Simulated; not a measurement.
# ScMn4Al7, BLYP: a self-consistent calculation at fixed positions

Program: an electronic-structure code (development build), plane waves with its own PAW datasets. The cell is a crystal's, with a point defect. It was generated, and needn't be a real material.

## Input

Lengths are in Å, energies in eV and positions fractional. Keys for the starting density, mixing and convergence are left out.

```yaml
crystal:
  lattice:
    - [-0.038886, 0.016927, 4.841197]
    - [4.218558, -4.363372, 2.37224]
    - [4.302012, 4.40794, -2.439625]
  atoms:
    - { symbol: Sc, position: [0.991357, 0.998658, 0.994367] }
    - { symbol: Mn, position: [0.495523, 0.998773, 0.498822] }
    - { symbol: Mn, position: [0.50915, 0.502362, 0.001468] }
    - { symbol: Mn, position: [0.000597, 0.99621, 0.496426] }
    - { symbol: Mn, position: [0.002263, 0.500256, 0.00607] }
    - { symbol: Al, position: [0.504104, 0.777728, 0.772345] }
    - { symbol: Al, position: [0.277189, 0.228512, 0.786119] }
    - { symbol: Al, position: [0.714448, 0.777385, 0.210885] }
    - { symbol: Al, position: [0.997119, 0.341918, 0.328303] }
    - { symbol: Al, position: [0.329557, 0.660551, 0.341481] }
    - { symbol: Al, position: [0.979809, 0.672181, 0.659283] }
    - { symbol: Al, position: [0.655486, 0.34167, 0.653274] }
kpoints:
  mp_grid: { grid: [4, 3, 3], shift: [0.0, 0.0, 0.0] }
magnetization:
  spin_polarized: false
scf:
  occupations: { method: tetrahedron }
  lower_state_search: "off"
hamiltonian:
  pseudopotentials: { kind: paw }
  xc: blyp
basis:
  ecutwfc: 420
```

## Result

- Free energy: -21551.5548 eV per cell, -1795.9629 eV per atom (its zero depends on the PAW datasets)
- Valence electrons: 92
- k-points at the start of the run: 19
- Spin: not polarised

Electrons near each atom are the smooth valence density's integral over a sphere (radii in Å: Sc 1.40, Mn 1.40, Al 1.40). The spheres may overlap, only waves up to 11 Å⁻¹ are summed, and the values aren't ionic charges.

| Atom | Electrons |
|---|---|
| Sc 1 | 9.51 |
| Mn 2 | 14.95 |
| Mn 3 | 14.98 |
| Mn 4 | 14.94 |
| Mn 5 | 14.99 |
| Al 6 | 2.60 |
| Al 7 | 2.50 |
| Al 8 | 2.59 |
| Al 9 | 2.24 |
| Al 10 | 2.41 |
| Al 11 | 2.41 |
| Al 12 | 2.36 |

Long-wave Fourier components of the smooth valence density, as its integral over the cell times exp(-iG·r), in electrons:

| h k l | d, Å | Re | Im |
|---|---|---|---|
| 0 0 1 | 6.149 | 6.23 | 1.22 |
| 0 1 0 | 6.085 | 6.03 | 2.87 |
| 0 1 -1 | 4.394 | -41.7 | -0.85 |
| 0 1 1 | 4.260 | -38.9 | 0.82 |
| 1 0 0 | 4.253 | 7.46 | 0.75 |
| 1 0 -1 | 4.238 | 6.69 | 2.95 |
| 1 1 -1 | 4.228 | 7.26 | -0.44 |
| 1 1 0 | 4.180 | 6.23 | -1.59 |
| 0 0 2 | 3.074 | 46.0 | 0.10 |
| 1 -1 0 | 3.052 | 6.40 | -0.07 |
| 1 1 -2 | 3.049 | 6.53 | -1.26 |
| 1 0 1 | 3.046 | 6.22 | 0.33 |
| 0 2 0 | 3.043 | 45.7 | 0.72 |
| 1 0 -2 | 3.030 | 5.34 | 0.41 |

This state isn't known to be the ground state.
